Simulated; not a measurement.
# Si3P3Mn3, r2SCAN +U: a self-consistent calculation at fixed positions

Program: an electronic-structure code (development build), plane waves with its own PAW datasets. The cell is a known structure type with other elements put in, at an estimated volume. It was generated, and needn't be a real material.

## Input

Lengths are in Å, energies in eV and positions fractional. Keys for the starting density, mixing and convergence are left out.

```yaml
crystal:
  lattice:
    - [3.31093, 5.734698, 0.0]
    - [-3.31093, 5.734698, 0.0]
    - [0.0, 0.0, 4.034179]
  atoms:
    - { symbol: Si, position: [0.2513, 0.7487, 0.0] }
    - { symbol: Si, position: [0.7487, 0.0, 0.0] }
    - { symbol: Si, position: [0.0, 0.2513, 0.0] }
    - { symbol: P, position: [0.5764, 0.4236, 0.5] }
    - { symbol: P, position: [0.4236, 0.0, 0.5] }
    - { symbol: P, position: [0.0, 0.5764, 0.5] }
    - { symbol: Mn, position: [0.0, 0.0, 0.5] }
    - { symbol: Mn, position: [0.3333, 0.3334, 0.0] }
    - { symbol: Mn, position: [0.6667, 0.6666, 0.0] }
kpoints:
  mp_grid: { grid: [3, 3, 5], shift: [0.0, 0.0, 0.5] }
magnetization:
  spin_polarized: false
scf:
  occupations: { method: fermi_dirac, width: 0.0614 }
  lower_state_search: "off"
hamiltonian:
  pseudopotentials: { kind: paw }
  xc: r2scan
  hubbard:
    projectors: all-electron-ortho-atomic
    sites: [{ species: P, l: p, u_eff: 4.74 }]
basis:
  ecutwfc: 500
```

## Result

- Free energy: -15888.1465 eV per cell, -1765.3496 eV per atom (its zero depends on the PAW datasets)
- Energy extrapolated to zero smearing: -15888.0782 eV per cell
- Valence electrons: 72
- k-points at the start of the run: 12
- Spin: not polarised

Electrons near each atom are the smooth valence density's integral over a sphere (radii in Å: Si 1.40, P 1.39, Mn 1.40). The spheres may overlap, only waves up to 11 Å⁻¹ are summed, and the values aren't ionic charges.

| Atom | Electrons |
|---|---|
| Si 1 | 3.14 |
| Si 2 | 3.14 |
| Si 3 | 3.14 |
| P 4 | 4.15 |
| P 5 | 4.15 |
| P 6 | 4.15 |
| Mn 7 | 14.46 |
| Mn 8 | 14.30 |
| Mn 9 | 14.30 |

Eigenvalues of the Hubbard occupation matrices (for one spin):

- P 4 3p: 0.57 0.58 0.60
- P 5 3p: 0.57 0.58 0.60
- P 6 3p: 0.57 0.58 0.60

Long-wave Fourier components of the smooth valence density, as its integral over the cell times exp(-iG·r), in electrons:

| h k l | d, Å | Re | Im |
|---|---|---|---|
| 0 1 0 | 5.735 | -0.13 | 0.00 |
| 1 0 0 | 5.735 | -0.12 | 0.00 |
| 1 1 0 | 5.735 | -0.12 | 0.00 |
| 0 0 1 | 4.034 | 9.31 | 0.00 |
| 1 -1 0 | 3.311 | 29.1 | -1.01 |
| 1 2 0 | 3.311 | 29.1 | -1.01 |
| 2 1 0 | 3.311 | 29.1 | 1.01 |
| 0 1 1 | 3.300 | -19.1 | 0.00 |
| 0 1 -1 | 3.300 | -19.1 | 0.00 |
| 1 0 1 | 3.300 | -19.1 | 0.00 |
| 1 0 -1 | 3.300 | -19.1 | 0.00 |
| 1 1 1 | 3.300 | -19.1 | 0.00 |
| 1 1 -1 | 3.300 | -19.1 | 0.00 |
| 0 2 0 | 2.867 | 2.47 | 0.00 |

This state isn't known to be the ground state.
